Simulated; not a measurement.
# Pr3Mg3Tl3, r2SCAN: a self-consistent calculation at fixed positions

Program: an electronic-structure code (development build), plane waves with its own PAW datasets. The cell is a known structure type with other elements put in, then strained and with its atoms displaced. It was generated, and needn't be a real material.

## Input

Lengths are in Å, energies in eV and positions fractional. Keys for the starting density, mixing and convergence are left out.

```yaml
crystal:
  lattice:
    - [8.033628, 0.147526, 0.040919]
    - [-3.889052, 6.845699, 0.02102]
    - [0.025026, 0.029293, 4.928511]
  atoms:
    - { symbol: Pr, position: [0.470682, 0.014421, 0.972117] }
    - { symbol: Pr, position: [0.591747, 0.561533, 0.96831] }
    - { symbol: Pr, position: [0.999484, 0.425156, 0.087478] }
    - { symbol: Mg, position: [0.815969, 0.982547, 0.538816] }
    - { symbol: Mg, position: [0.266332, 0.226072, 0.468493] }
    - { symbol: Mg, position: [0.921667, 0.732721, 0.438766] }
    - { symbol: Tl, position: [0.96518, 0.972602, 0.018131] }
    - { symbol: Tl, position: [0.654408, 0.319208, 0.436976] }
    - { symbol: Tl, position: [0.315971, 0.643548, 0.515758] }
kpoints:
  mp_grid: { grid: [3, 3, 4], shift: [0.5, 0.0, 0.5] }
magnetization:
  spin_polarized: false
scf:
  occupations: { method: fermi_dirac, width: 0.1005 }
  lower_state_search: standard
hamiltonian:
  pseudopotentials: { kind: paw }
  xc: r2scan
basis:
  ecutwfc: 500
```

## Result

- Free energy: -60997.9381 eV per cell, -6777.5487 eV per atom (its zero depends on the PAW datasets)
- Energy extrapolated to zero smearing: -60997.3631 eV per cell
- Valence electrons: 108
- k-points at the start of the run: 18
- Spin: not polarised

Electrons near each atom are the smooth valence density's integral over a sphere (radii in Å: Pr 1.40, Mg 1.40, Tl 1.40). The spheres may overlap, only waves up to 11 Å⁻¹ are summed, and the values aren't ionic charges.

| Atom | Electrons |
|---|---|
| Pr 1 | 10.30 |
| Pr 2 | 10.35 |
| Pr 3 | 10.35 |
| Mg 4 | 8.97 |
| Mg 5 | 8.81 |
| Mg 6 | 9.00 |
| Tl 7 | 11.47 |
| Tl 8 | 11.53 |
| Tl 9 | 11.36 |

Long-wave Fourier components of the smooth valence density, as its integral over the cell times exp(-iG·r), in electrons:

| h k l | d, Å | Re | Im |
|---|---|---|---|
| 1 0 0 | 7.057 | 2.00 | 9.06 |
| 0 1 0 | 6.916 | -0.10 | -0.15 |
| 1 -1 0 | 6.836 | 7.68 | -2.12 |
| 0 0 1 | 4.928 | -8.29 | -8.29 |
| 1 0 1 | 4.069 | 2.45 | -4.58 |
| 1 1 0 | 4.063 | 5.82 | 10.4 |
| 0 1 1 | 4.036 | -0.27 | 6.24 |
| 2 -1 0 | 4.015 | 19.9 | 9.75 |
| 1 0 -1 | 4.013 | -0.44 | 11.0 |
| 1 -1 1 | 4.003 | -8.65 | 3.71 |
| 1 -1 -1 | 3.993 | 3.56 | -1.32 |
| 0 1 -1 | 3.991 | 9.21 | -4.75 |
| 1 -2 0 | 3.936 | 16.6 | -2.51 |
| 2 0 0 | 3.529 | 6.36 | 11.5 |

This state isn't known to be the ground state.
